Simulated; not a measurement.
# Se4Na4K4, PBE: a self-consistent calculation at fixed positions

Program: an electronic-structure code (development build), plane waves with its own PAW datasets. The cell is strained, with displaced atoms. It was generated, and needn't be a real material.

## Input

Lengths are in Å, energies in eV and positions fractional. Keys for the starting density, mixing and convergence are left out.

```yaml
crystal:
  lattice:
    - [8.139964, -0.025835, -0.01794]
    - [-0.015434, 4.794624, -0.080515]
    - [-0.019248, -0.144599, 8.700179]
  atoms:
    - { symbol: Se, position: [0.224359, 0.245663, 0.397584] }
    - { symbol: Se, position: [0.283529, 0.754012, 0.894505] }
    - { symbol: Se, position: [0.725258, 0.250938, 0.105557] }
    - { symbol: Se, position: [0.780682, 0.732683, 0.606687] }
    - { symbol: Na, position: [0.36169, 0.254923, 0.072655] }
    - { symbol: Na, position: [0.148347, 0.743911, 0.570667] }
    - { symbol: Na, position: [0.851396, 0.244581, 0.422014] }
    - { symbol: Na, position: [0.643055, 0.756643, 0.919117] }
    - { symbol: K, position: [0.490877, 0.259902, 0.683832] }
    - { symbol: K, position: [0.016873, 0.752804, 0.187889] }
    - { symbol: K, position: [0.98272, 0.263282, 0.816009] }
    - { symbol: K, position: [0.516044, 0.757031, 0.3225] }
kpoints:
  mp_grid: { grid: [3, 4, 2], shift: [0.0, 0.0, 0.5] }
magnetization:
  spin_polarized: false
scf:
  occupations: { method: fermi_dirac }
  lower_state_search: "off"
hamiltonian:
  pseudopotentials: { kind: paw }
  xc: pbe
basis:
  ecutwfc: 420
```

## Result

- Free energy: -33986.3433 eV per cell, -2832.1953 eV per atom (its zero depends on the PAW datasets)
- Energy extrapolated to zero smearing: -33986.3433 eV per cell
- Valence electrons: 136
- k-points at the start of the run: 12
- Spin: not polarised

Electrons near each atom are the smooth valence density's integral over a sphere (radii in Å: Se 1.40, Na 1.40, K 1.40). The spheres may overlap, only waves up to 11 Å⁻¹ are summed, and the values aren't ionic charges.

| Atom | Electrons |
|---|---|
| Se 1 | 15.02 |
| Se 2 | 15.01 |
| Se 3 | 15.02 |
| Se 4 | 15.03 |
| Na 5 | 8.28 |
| Na 6 | 8.29 |
| Na 7 | 8.29 |
| Na 8 | 8.28 |
| K 9 | 7.83 |
| K 10 | 7.83 |
| K 11 | 7.83 |
| K 12 | 7.83 |

Long-wave Fourier components of the smooth valence density, as the integral over the cell of the density times exp(-iG·r), in electrons:

| h k l | d, Å | Re | Im |
|---|---|---|---|
| 0 0 1 | 8.697 | -0.72 | 0.42 |
| 1 0 0 | 8.140 | -0.87 | 0.59 |
| 1 0 -1 | 5.956 | -13.6 | 1.11 |
| 1 0 1 | 5.929 | -14.1 | -0.32 |
| 0 1 0 | 4.793 | -1.38 | -0.06 |
| 0 0 2 | 4.348 | 13.3 | 1.21 |
| 0 1 -1 | 4.258 | 23.6 | 1.64 |
| 1 -1 0 | 4.142 | -1.47 | -1.22 |
| 0 1 1 | 4.139 | -21.4 | -2.46 |
| 1 1 0 | 4.118 | 0.20 | -1.42 |
| 2 0 0 | 4.070 | -31.1 | 1.68 |
| 1 0 -2 | 3.843 | -28.7 | -0.52 |
| 1 0 2 | 3.828 | 27.2 | -2.67 |
| 1 -1 1 | 3.778 | -19.6 | 1.59 |

This state isn't known to be the ground state.
